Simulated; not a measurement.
# S2, PBE: a self-consistent calculation at fixed positions

Program: an electronic-structure code (development build), plane waves with its own PAW datasets. The system is an isolated atom, molecule or cluster in a periodic box.

## Input

Lengths are in Å, energies in eV and positions fractional. Keys for the starting density, mixing and convergence are left out.

```yaml
crystal:
  lattice:
    - [6.369427, 0.0, 0.0]
    - [0.0, 7.402498, 0.0]
    - [0.0, 0.0, 9.153195]
  atoms:
    - { symbol: S, position: [0.776986, 0.69528, 0.556885] }
    - { symbol: S, position: [0.758068, 0.442911, 0.517999] }
kpoints:
  mp_grid: { grid: [1, 1, 1], shift: [0.0, 0.0, 0.0] }
magnetization:
  spin_polarized: false
scf:
  occupations: { method: fermi_dirac }
  lower_state_search: "off"
hamiltonian:
  pseudopotentials: { kind: paw }
  xc: pbe
basis:
  ecutwfc: 420
```

## Result

- Free energy: -1802.6165 eV per cell, -901.3083 eV per atom (its zero depends on the PAW datasets)
- Energy extrapolated to zero smearing: -1802.4779 eV per cell
- Valence electrons: 12
- k-points at the start of the run: 1
- Spin: not polarised

Electrons near each atom are the smooth valence density's integral over a sphere (radii in Å: S 1.32). The spheres may overlap, only waves up to 11 Å⁻¹ are summed, and the values aren't ionic charges.

| Atom | Electrons |
|---|---|
| S 1 | 5.34 |
| S 2 | 5.34 |

Long-wave Fourier components of the smooth valence density, as its integral over the cell times exp(-iG·r), in electrons:

| h k l | d, Å | Re | Im |
|---|---|---|---|
| 0 0 1 | 9.153 | -10.5 | 2.52 |
| 0 1 0 | 7.402 | -6.65 | 3.08 |
| 1 0 0 | 6.369 | 1.08 | 9.76 |
| 0 1 1 | 5.756 | 4.56 | -3.61 |
| 0 1 -1 | 5.756 | 7.27 | -1.46 |
| 1 0 1 | 5.228 | -2.98 | -8.28 |
| 1 0 -1 | 5.228 | 1.11 | -8.85 |
| 1 1 0 | 4.828 | -2.94 | -4.86 |
| 1 -1 0 | 4.828 | 2.03 | -6.05 |
| 0 0 2 | 4.577 | 7.07 | -3.60 |
| 1 1 1 | 4.271 | 3.12 | 3.15 |
| 1 1 -1 | 4.271 | 1.77 | 5.55 |
| 1 -1 1 | 4.271 | -0.57 | 6.36 |
| 1 -1 -1 | 4.271 | -2.74 | 4.37 |

This state isn't known to be the ground state.
